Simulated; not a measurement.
# ReCl, ωPBEh: a self-consistent calculation at fixed positions

Program: an electronic-structure code (development build), plane waves with its own PAW datasets. The cell is a known structure type with other elements put in, at an estimated volume. It was generated, and needn't be a real material.

## Input

Lengths are in Å, energies in eV and positions fractional. Keys for the starting density, mixing and convergence are left out.

```yaml
crystal:
  lattice:
    - [-2.828104, 2.871378, 0.0]
    - [2.828104, 0.0, 3.086731]
    - [2.828104, 2.871378, 0.0]
  atoms:
    - { symbol: Re, position: [0.0, 0.0, 0.0] }
    - { symbol: Cl, position: [0.5, 0.0, 0.5] }
kpoints:
  mp_grid: { grid: [3, 4, 3], shift: [0, 0, 0] }
magnetization:
  spin_polarized: false
scf:
  occupations: { method: fermi_dirac }
hamiltonian:
  pseudopotentials: { kind: paw }
  xc: wpbeh
basis:
  ecutwfc: 420
```

## Result

The hybrid ran on the mesh above. Its free energy and density were then corrected to a 5×6×5 mesh, by adding the change that a PBE run showed between the two meshes.

- Free energy: -11933.3117 eV per cell, -5966.6558 eV per atom (its zero depends on the PAW datasets)
- Valence electrons: 22
- k-points at the start of the run: 14
- Spin: not polarised

Electrons near each atom are the smooth valence density's integral over a sphere (radii in Å: Re 1.40, Cl 1.28). The spheres may overlap, only waves up to 11 Å⁻¹ are summed, and the values aren't ionic charges.

| Atom | Electrons |
|---|---|
| Re 1 | 13.06 |
| Cl 2 | 6.15 |

Long-wave Fourier components of the smooth valence density, as its integral over the cell times exp(-iG·r), in electrons:

| h k l | d, Å | Re | Im |
|---|---|---|---|
| 0 0 1 | 3.374 | 5.22 | 0.00 |
| 0 1 1 | 3.374 | 5.21 | 0.00 |
| 1 0 0 | 3.374 | 5.22 | 0.00 |
| 1 -1 0 | 3.374 | 5.21 | 0.00 |
| 0 1 0 | 3.087 | 12.0 | 0.00 |
| 1 0 1 | 2.871 | 10.9 | 0.00 |
| 1 -1 -1 | 2.828 | 10.7 | 0.00 |
| 1 -1 1 | 2.102 | 6.82 | 0.00 |
| 1 1 1 | 2.102 | 6.82 | 0.00 |
| 1 0 -1 | 2.085 | 6.72 | 0.00 |
| 1 -2 -1 | 2.085 | 6.71 | 0.00 |
| 0 1 2 | 2.015 | 6.25 | 0.00 |
| 2 -1 0 | 2.015 | 6.25 | 0.00 |
| 0 1 -1 | 1.833 | 2.93 | 0.00 |

This state isn't known to be the ground state.
